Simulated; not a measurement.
# Bi2O4ISm, r2SCAN: a self-consistent calculation at fixed positions

Program: an electronic-structure code (development build), plane waves with its own PAW datasets. The cell is a slab in vacuum. It was generated, and needn't be a real material.

## Input

Lengths are in Å, energies in eV and positions fractional. Keys for the starting density, mixing and convergence are left out.

```yaml
crystal:
  lattice:
    - [3.924569, 0.0, 0.0]
    - [0.057913, 9.580329, 0.0]
    - [0.0, 0.0, 19.46763347]
  atoms:
    - { symbol: Bi, position: [0.457111, 0.760954, 0.43678124] }
    - { symbol: Bi, position: [0.486004, 0.295402, 0.43662215] }
    - { symbol: O, position: [0.07365, 0.821291, 0.44670435] }
    - { symbol: O, position: [0.506034, 0.833263, 0.54234404] }
    - { symbol: O, position: [0.981466, 0.150676, 0.44490507] }
    - { symbol: O, position: [0.539982, 0.121816, 0.5332625] }
    - { symbol: I, position: [0.998244, 0.502644, 0.53070039] }
    - { symbol: Sm, position: [0.949859, 0.986214, 0.56337785] }
kpoints:
  mp_grid: { grid: [5, 2, 1], shift: [0.5, 0.5, 0.0] }
magnetization:
  spin_polarized: true
scf:
  occupations: { method: gaussian, width: 0.0339 }
hamiltonian:
  pseudopotentials: { kind: paw }
  xc: r2scan
efield:
  axis: 3
  dipole_correction: true
basis:
  ecutwfc: 500
```

## Result

- Free energy: -42877.6715 eV per cell, -5359.7089 eV per atom (its zero depends on the PAW datasets)
- Energy extrapolated to zero smearing: -42877.6715 eV per cell
- Valence electrons: 87
- k-points at the start of the run: 5
- Spin: collinear
- Total spin moment of the cell: about 5.0 μB

Electrons near each atom are the smooth valence density's integral over a sphere (radii in Å: Bi 1.40, O 0.95, I 1.40, Sm 1.40). The spheres may overlap, only waves up to 11 Å⁻¹ are summed, and the values aren't ionic charges. The spin moments are the program's own, from other spheres that don't overlap.

| Atom | Electrons | Spin moment, μB |
|---|---|---|
| Bi 1 | 13.80 | 0.00 |
| Bi 2 | 12.48 | 0.01 |
| O 3 | 6.08 | -0.01 |
| O 4 | 5.63 | -0.09 |
| O 5 | 5.46 | -0.06 |
| O 6 | 5.56 | -0.16 |
| I 7 | 15.07 | 0.00 |
| Sm 8 | 13.63 | 5.00 |

Long-wave Fourier components of the smooth valence density, as its integral over the cell times exp(-iG·r), in electrons:

| h k l | d, Å | Re | Im |
|---|---|---|---|
| 0 0 1 | 19.468 | -81.0 | -3.26 |
| 0 0 2 | 9.734 | 64.6 | 5.15 |
| 0 1 0 | 9.580 | 8.81 | 3.59 |
| 0 1 1 | 8.596 | -8.40 | -0.24 |
| 0 1 -1 | 8.596 | -6.96 | -6.38 |
| 0 1 2 | 6.828 | 5.84 | -2.65 |
| 0 1 -2 | 6.828 | 3.26 | 7.74 |
| 0 0 3 | 6.489 | -41.8 | -4.87 |
| 0 1 3 | 5.373 | -1.76 | 4.33 |
| 0 1 -3 | 5.373 | 1.41 | -7.20 |
| 0 0 4 | 4.867 | 17.7 | 2.46 |
| 0 2 0 | 4.790 | -2.85 | 7.31 |
| 0 2 1 | 4.651 | 3.59 | 9.19 |
| 0 2 -1 | 4.651 | 0.36 | -22.2 |

This state isn't known to be the ground state. An open f shell has many self-consistent states, and a run often ends in a higher one.
